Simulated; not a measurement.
# CaF2, PBE: a self-consistent calculation at fixed positions

Program: an electronic-structure code (development build), plane waves with its own PAW datasets. The cell is a known structure type with other elements put in, then strained and with its atoms displaced. It was generated, and needn't be a real material.

## Input

Lengths are in Å, energies in eV and positions fractional. Keys for the starting density, mixing and convergence are left out.

```yaml
crystal:
  lattice:
    - [0.01483, 2.828405, 2.8546]
    - [2.828507, 0.048206, 2.821224]
    - [2.844699, 2.811221, 0.032014]
  atoms:
    - { symbol: Ca, position: [0.982393, 0.003729, 0.005081] }
    - { symbol: F, position: [0.266634, 0.248794, 0.254498] }
    - { symbol: F, position: [0.738557, 0.761776, 0.757384] }
kpoints:
  mp_grid: { grid: [6, 6, 6], shift: [0.5, 0.5, 0.5] }
magnetization:
  spin_polarized: false
scf:
  occupations: { method: fermi_dirac }
  lower_state_search: "off"
hamiltonian:
  pseudopotentials: { kind: paw }
  xc: pbe
basis:
  ecutwfc: 420
```

## Result

- Free energy: -3439.7475 eV per cell, -1146.5825 eV per atom (its zero depends on the PAW datasets)
- Energy extrapolated to zero smearing: -3439.7475 eV per cell
- Valence electrons: 24
- k-points at the start of the run: 108
- Spin: not polarised

Electrons near each atom are the smooth valence density's integral over a sphere (radii in Å: Ca 1.40, F 0.96). The spheres may overlap, only waves up to 11 Å⁻¹ are summed, and the values aren't ionic charges.

| Atom | Electrons |
|---|---|
| Ca 1 | 8.41 |
| F 2 | 6.72 |
| F 3 | 6.72 |

Long-wave Fourier components of the smooth valence density, as its integral over the cell times exp(-iG·r), in electrons:

| h k l | d, Å | Re | Im |
|---|---|---|---|
| 1 1 1 | 3.288 | 6.49 | 0.29 |
| 1 0 0 | 3.265 | 4.96 | 0.68 |
| 0 0 1 | 3.238 | 6.09 | -0.20 |
| 0 1 0 | 3.213 | 6.42 | -0.15 |
| 0 1 1 | 2.829 | -5.37 | 0.46 |
| 1 1 0 | 2.821 | -5.39 | 1.01 |
| 1 0 1 | 2.795 | -5.34 | 1.00 |
| 2 1 1 | 2.009 | 11.5 | -0.23 |
| 1 1 2 | 1.999 | 11.5 | -0.91 |
| 1 0 -1 | 1.998 | 11.5 | 0.68 |
| 1 2 1 | 1.997 | 11.5 | -0.84 |
| 1 -1 0 | 1.977 | 11.3 | 0.60 |
| 0 1 -1 | 1.963 | 11.3 | 0.06 |
| 2 2 1 | 1.713 | 2.15 | 0.46 |

This state isn't known to be the ground state.
